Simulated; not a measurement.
# Cu2F4, a composed functional: a self-consistent calculation at fixed positions

Program: an electronic-structure code (development build), plane waves with its own PAW datasets. The cell is a known structure type with other elements put in, at an estimated volume. It was generated, and needn't be a real material.

## Input

Lengths are in Å, energies in eV and positions fractional. Keys for the starting density, mixing and convergence are left out.

```yaml
crystal:
  lattice:
    - [3.86427063, 0.0, 0.0]
    - [0.0, 4.71622236, 0.0]
    - [0.0, 0.0, 2.94524379]
  atoms:
    - { symbol: Cu, position: [0.0, 0.0, 0.0], spin: 1.0 }
    - { symbol: Cu, position: [0.5, 0.5, 0.5], spin: -1.0 }
    - { symbol: F, position: [0.2, 0.378, 0.0] }
    - { symbol: F, position: [0.8, 0.622, 0.0] }
    - { symbol: F, position: [0.7, 0.122, 0.5] }
    - { symbol: F, position: [0.3, 0.878, 0.5] }
kpoints:
  mp_grid: { grid: [5, 4, 6], shift: [0, 0, 0] }
magnetization:
  spin_polarized: true
scf:
  occupations: { method: fermi_dirac }
hamiltonian:
  pseudopotentials: { kind: paw }
  xc:
    exchange: pbe
    correlation: pbe
    exx: [{ coeff: 0.303, omega: 1.075 }, { coeff: 0.125 }]
basis:
  ecutwfc: 420
```

## Result

- Free energy: -16476.2144 eV per cell, -2746.0357 eV per atom (its zero depends on the PAW datasets)
- Energy extrapolated to zero smearing: -16476.2144 eV per cell
- Valence electrons: 66
- k-points at the start of the run: 44
- Spin: collinear
- Total spin moment of the cell: about 0.0 μB

Electrons near each atom are the smooth valence density's integral over a sphere (radii in Å: Cu 1.40, F 0.96). The spheres may overlap, only waves up to 11 Å⁻¹ are summed, and the values aren't ionic charges. The spin moments are the program's own, from other spheres that don't overlap.

| Atom | Electrons | Spin moment, μB |
|---|---|---|
| Cu 1 | 19.13 | 0.83 |
| Cu 2 | 19.13 | -0.83 |
| F 3 | 6.84 | 0.03 |
| F 4 | 6.84 | 0.03 |
| F 5 | 6.84 | -0.03 |
| F 6 | 6.84 | -0.03 |

Long-wave Fourier components of the smooth valence density, as its integral over the cell times exp(-iG·r), in electrons:

| h k l | d, Å | Re | Im |
|---|---|---|---|
| 1 1 0 | 2.989 | 23.9 | 0.00 |
| 1 -1 0 | 2.989 | 23.9 | 0.00 |
| 0 1 1 | 2.498 | 12.2 | 0.00 |
| 0 1 -1 | 2.498 | 12.2 | 0.00 |
| 0 2 0 | 2.358 | 26.3 | 0.00 |
| 1 0 1 | 2.342 | 31.1 | 0.00 |
| 1 0 -1 | 2.342 | 31.1 | 0.00 |
| 1 1 1 | 2.098 | -11.1 | 0.00 |
| 1 1 -1 | 2.098 | -11.1 | 0.00 |
| 1 -1 1 | 2.098 | 11.1 | 0.00 |
| 1 -1 -1 | 2.098 | 11.1 | 0.00 |
| 1 2 0 | 2.013 | 15.5 | 0.00 |
| 1 -2 0 | 2.013 | -15.5 | 0.00 |
| 2 0 0 | 1.932 | 9.64 | 0.00 |

This state isn't known to be the ground state.
